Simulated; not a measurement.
# Rh5Y, r2SCAN: a self-consistent calculation at fixed positions

Program: an electronic-structure code (development build), plane waves with its own PAW datasets. The cell is a known structure type with other elements put in, at an estimated volume. It was generated, and needn't be a real material.

## Input

Lengths are in Å, energies in eV and positions fractional. Keys for the starting density, mixing and convergence are left out.

```yaml
crystal:
  lattice:
    - [5.03076, 0.0, 0.0]
    - [-2.51538, 4.356767, 0.0]
    - [0.0, 0.0, 4.169416]
  atoms:
    - { symbol: Rh, position: [0.5, 0.0, 0.5] }
    - { symbol: Rh, position: [0.5, 0.5, 0.5] }
    - { symbol: Rh, position: [0.0, 0.5, 0.5] }
    - { symbol: "Y", position: [0.0, 0.0, 0.0] }
    - { symbol: Rh, position: [0.3333, 0.6667, 0.0] }
    - { symbol: Rh, position: [0.6666, 0.3333, 0.0] }
kpoints:
  mp_grid: { grid: [4, 4, 4], shift: [0.0, 0.0, 0.0] }
magnetization:
  spin_polarized: false
scf:
  occupations: { method: cold, width: 0.017 }
  lower_state_search: "off"
hamiltonian:
  pseudopotentials: { kind: paw }
  xc: r2scan
basis:
  ecutwfc: 500
```

## Result

- Free energy: -35937.4765 eV per cell, -5989.5794 eV per atom (its zero depends on the PAW datasets)
- Energy extrapolated to zero smearing: -35937.4762 eV per cell
- Valence electrons: 96
- k-points at the start of the run: 21
- Spin: not polarised

Electrons near each atom are the smooth valence density's integral over a sphere (radii in Å: Rh 1.40, Y 1.40). The spheres may overlap, only waves up to 11 Å⁻¹ are summed, and the values aren't ionic charges.

| Atom | Electrons |
|---|---|
| Rh 1 | 16.76 |
| Rh 2 | 16.75 |
| Rh 3 | 16.75 |
| Y 4 | 8.93 |
| Rh 5 | 16.71 |
| Rh 6 | 16.71 |

Long-wave Fourier components of the smooth valence density, as its integral over the cell times exp(-iG·r), in electrons:

| h k l | d, Å | Re | Im |
|---|---|---|---|
| 0 1 0 | 4.357 | -19.6 | 0.00 |
| 1 0 0 | 4.357 | -19.6 | 0.00 |
| 1 -1 0 | 4.357 | -19.6 | 0.00 |
| 0 0 1 | 4.169 | -5.94 | 0.00 |
| 0 1 1 | 3.012 | 5.19 | 0.00 |
| 0 1 -1 | 3.012 | 5.19 | 0.00 |
| 1 0 1 | 3.012 | 5.19 | 0.00 |
| 1 0 -1 | 3.012 | 5.19 | 0.00 |
| 1 -1 1 | 3.012 | 5.19 | 0.00 |
| 1 -1 -1 | 3.012 | 5.19 | 0.00 |
| 1 1 0 | 2.515 | 13.0 | 0.01 |
| 1 -2 0 | 2.515 | 13.0 | 0.01 |
| 2 -1 0 | 2.515 | 13.0 | 0.01 |
| 0 2 0 | 2.178 | 18.3 | 0.00 |

This state isn't known to be the ground state.
